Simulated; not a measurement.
# Cu4Si2Zr3, a composed functional: a self-consistent calculation at fixed positions

Program: an electronic-structure code (development build), plane waves with its own PAW datasets. The cell is strained, with displaced atoms. It was generated, and needn't be a real material.

## Input

Lengths are in Å, energies in eV and positions fractional. Keys for the starting density, mixing and convergence are left out.

```yaml
crystal:
  lattice:
    - [3.164852, 5.572814, -0.022046]
    - [-3.353206, 5.68156, -0.040872]
    - [0.011759, -0.022689, 4.039291]
  atoms:
    - { symbol: Cu, position: [0.986802, 0.993114, 0.482564] }
    - { symbol: Cu, position: [0.294753, 0.746378, 0.000982] }
    - { symbol: Cu, position: [0.785115, 0.973866, 0.95602] }
    - { symbol: Cu, position: [0.991379, 0.245438, 0.981439] }
    - { symbol: Si, position: [0.364141, 0.313806, 0.026354] }
    - { symbol: Si, position: [0.653913, 0.693426, 0.007369] }
    - { symbol: Zr, position: [0.580647, 0.42482, 0.476087] }
    - { symbol: Zr, position: [0.419365, 0.006468, 0.512028] }
    - { symbol: Zr, position: [0.980675, 0.596742, 0.517671] }
kpoints:
  mp_grid: { grid: [2, 2, 3], shift: [0, 0, 0] }
magnetization:
  spin_polarized: false
scf:
  occupations: { method: gaussian, width: 0.1524 }
hamiltonian:
  pseudopotentials: { kind: paw }
  xc:
    exchange: pbe
    correlation: pbe
    exx: { coeff: 0.264, omega: 0.266 }
basis:
  ecutwfc: 420
```

## Result

The hybrid ran on the mesh above. Its free energy and density were then corrected to a 3×3×5 mesh, by adding the change that a PBE run showed between the two meshes.

- Free energy: -40331.5305 eV per cell, -4481.2812 eV per atom (its zero depends on the PAW datasets)
- Valence electrons: 120
- k-points at the start of the run: 8
- Spin: not polarised

Electrons near each atom are the smooth valence density's integral over a sphere (radii in Å: Cu 1.40, Si 1.40, Zr 1.40). The spheres may overlap, only waves up to 11 Å⁻¹ are summed, and the values aren't ionic charges.

| Atom | Electrons |
|---|---|
| Cu 1 | 18.74 |
| Cu 2 | 18.78 |
| Cu 3 | 18.81 |
| Cu 4 | 18.57 |
| Si 5 | 3.54 |
| Si 6 | 3.83 |
| Zr 7 | 9.96 |
| Zr 8 | 9.97 |
| Zr 9 | 9.91 |

Long-wave Fourier components of the smooth valence density, as its integral over the cell times exp(-iG·r), in electrons:

| h k l | d, Å | Re | Im |
|---|---|---|---|
| 0 1 0 | 5.721 | 26.0 | 4.41 |
| 1 1 0 | 5.625 | 26.5 | -2.17 |
| 1 0 0 | 5.558 | 23.2 | 4.03 |
| 0 0 1 | 4.039 | 12.6 | 4.31 |
| 0 1 -1 | 3.316 | 2.69 | -2.03 |
| 1 1 -1 | 3.298 | 7.64 | -2.74 |
| 1 2 0 | 3.298 | -4.24 | 19.4 |
| 0 1 1 | 3.284 | 3.16 | 4.77 |
| 1 0 -1 | 3.269 | 5.80 | -3.82 |
| 1 0 1 | 3.266 | -1.46 | 0.96 |
| 1 1 1 | 3.264 | 3.26 | -9.31 |
| 1 -1 0 | 3.258 | 2.01 | 21.4 |
| 2 1 0 | 3.204 | -10.6 | -10.4 |
| 0 2 0 | 2.861 | 8.33 | 3.32 |

This state isn't known to be the ground state.
